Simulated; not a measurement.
# Gd2Ir3, PBE: a self-consistent calculation at fixed positions

Program: an electronic-structure code (development build), plane waves with its own PAW datasets. The cell is a crystal's, with a point defect. It was generated, and needn't be a real material.

## Input

Lengths are in Å, energies in eV and positions fractional. Keys for the starting density, mixing and convergence are left out.

```yaml
crystal:
  lattice:
    - [0.000192, 3.880337, 3.802192]
    - [3.895208, -0.035533, 3.837916]
    - [3.877404, 3.898258, -0.017728]
  atoms:
    - { symbol: Gd, position: [0.015155, 0.073912, 0.971156] }
    - { symbol: Gd, position: [0.238485, 0.288985, 0.218212] }
    - { symbol: Ir, position: [0.599752, 0.627443, 0.619109] }
    - { symbol: Ir, position: [0.57706, 0.549028, 0.14967] }
    - { symbol: Ir, position: [0.593847, 0.143112, 0.63056] }
kpoints:
  mp_grid: { grid: [4, 4, 4], shift: [0.0, 0.5, 0.5] }
magnetization:
  spin_polarized: false
scf:
  occupations: { method: fermi_dirac }
  lower_state_search: "off"
hamiltonian:
  pseudopotentials: { kind: paw }
  xc: pbe
basis:
  ecutwfc: 420
```

## Result

- Free energy: -54457.2877 eV per cell, -10891.4575 eV per atom (its zero depends on the PAW datasets)
- Energy extrapolated to zero smearing: -54456.4709 eV per cell
- Valence electrons: 87
- k-points at the start of the run: 32
- Spin: not polarised

Electrons near each atom are the smooth valence density's integral over a sphere (radii in Å: Gd 1.40, Ir 1.40). The spheres may overlap, only waves up to 11 Å⁻¹ are summed, and the values aren't ionic charges.

| Atom | Electrons |
|---|---|
| Gd 1 | 15.95 |
| Gd 2 | 15.98 |
| Ir 3 | 15.81 |
| Ir 4 | 16.02 |
| Ir 5 | 15.92 |

Long-wave Fourier components of the smooth valence density, as its integral over the cell times exp(-iG·r), in electrons:

| h k l | d, Å | Re | Im |
|---|---|---|---|
| 0 1 0 | 4.507 | -4.77 | -16.3 |
| 0 0 1 | 4.480 | 5.23 | -2.88 |
| 1 1 1 | 4.452 | 8.82 | -3.42 |
| 1 0 0 | 4.452 | -18.8 | 6.30 |
| 1 0 1 | 3.907 | 2.94 | -14.3 |
| 0 1 1 | 3.886 | -2.33 | 8.37 |
| 1 1 0 | 3.829 | 7.52 | -13.0 |
| 1 -1 0 | 2.761 | 27.5 | 3.62 |
| 0 1 -1 | 2.753 | 9.36 | -15.3 |
| 1 1 2 | 2.749 | 11.2 | -5.73 |
| 1 2 1 | 2.734 | 2.03 | -2.20 |
| 1 0 -1 | 2.721 | 28.1 | -4.68 |
| 2 1 1 | 2.716 | 23.5 | 2.82 |
| 1 -1 1 | 2.363 | 14.9 | -9.21 |

This state isn't known to be the ground state.
